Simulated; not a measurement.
# O8Fe2Rb4, r2SCAN: a self-consistent calculation at fixed positions

Program: an electronic-structure code (development build), plane waves with its own PAW datasets. The cell is a known structure type with other elements put in, at an estimated volume. It was generated, and needn't be a real material.

## Input

Lengths are in Å, energies in eV and positions fractional. Keys for the starting density, mixing and convergence are left out.

```yaml
crystal:
  lattice:
    - [0.0, 5.21574348, 5.21574348]
    - [5.21574348, 0.0, 5.21574348]
    - [5.21574348, 5.21574348, 0.0]
  atoms:
    - { symbol: O, position: [0.26271, 0.26271, 0.26271] }
    - { symbol: O, position: [0.28813, 0.73729, 0.73729] }
    - { symbol: O, position: [0.26271, 0.26271, 0.71187] }
    - { symbol: O, position: [0.73729, 0.28813, 0.73729] }
    - { symbol: O, position: [0.71187, 0.26271, 0.26271] }
    - { symbol: O, position: [0.73729, 0.73729, 0.73729] }
    - { symbol: O, position: [0.26271, 0.71187, 0.26271] }
    - { symbol: O, position: [0.73729, 0.73729, 0.28813] }
    - { symbol: Fe, position: [0.375, 0.375, 0.375] }
    - { symbol: Fe, position: [0.625, 0.625, 0.625] }
    - { symbol: Rb, position: [0.0, 0.0, 0.0] }
    - { symbol: Rb, position: [0.5, 0.0, 0.0] }
    - { symbol: Rb, position: [0.0, 0.0, 0.5] }
    - { symbol: Rb, position: [0.0, 0.5, 0.0] }
kpoints:
  mp_grid: { grid: [3, 3, 3], shift: [0.0, 0.0, 0.0] }
magnetization:
  spin_polarized: false
scf:
  occupations: { method: fermi_dirac }
  lower_state_search: "off"
hamiltonian:
  pseudopotentials: { kind: paw }
  xc: r2scan
basis:
  ecutwfc: 500
```

## Result

- Free energy: -26617.8795 eV per cell, -1901.2771 eV per atom (its zero depends on the PAW datasets)
- Energy extrapolated to zero smearing: -26617.6200 eV per cell
- Valence electrons: 116
- k-points at the start of the run: 4
- Spin: not polarised

Electrons near each atom are the smooth valence density's integral over a sphere (radii in Å: O 0.95, Fe 1.40, Rb 1.40). The spheres may overlap, only waves up to 11 Å⁻¹ are summed, and the values aren't ionic charges.

| Atom | Electrons |
|---|---|
| O 1 | 5.41 |
| O 2 | 5.41 |
| O 3 | 5.41 |
| O 4 | 5.41 |
| O 5 | 5.41 |
| O 6 | 5.41 |
| O 7 | 5.41 |
| O 8 | 5.41 |
| Fe 9 | 15.30 |
| Fe 10 | 15.30 |
| Rb 11 | 7.52 |
| Rb 12 | 7.52 |
| Rb 13 | 7.52 |
| Rb 14 | 7.52 |

Long-wave Fourier components of the smooth valence density, as its integral over the cell times exp(-iG·r), in electrons:

| h k l | d, Å | Re | Im |
|---|---|---|---|
| 0 0 1 | 6.023 | -11.5 | 0.00 |
| 0 1 0 | 6.023 | -11.5 | 0.00 |
| 1 0 0 | 6.023 | -11.5 | 0.00 |
| 1 1 1 | 6.023 | 11.5 | 0.00 |
| 0 1 -1 | 3.688 | 25.3 | 0.00 |
| 1 0 -1 | 3.688 | 25.3 | 0.00 |
| 1 1 2 | 3.688 | -25.3 | 0.00 |
| 1 2 1 | 3.688 | -25.3 | 0.00 |
| 1 -1 0 | 3.688 | 25.3 | 0.00 |
| 2 1 1 | 3.688 | -25.3 | 0.00 |
| 0 1 2 | 3.145 | 26.6 | 0.00 |
| 0 2 1 | 3.145 | 26.6 | 0.00 |
| 1 0 2 | 3.145 | 26.6 | 0.00 |
| 1 1 -1 | 3.145 | -26.6 | 0.00 |

This state isn't known to be the ground state.
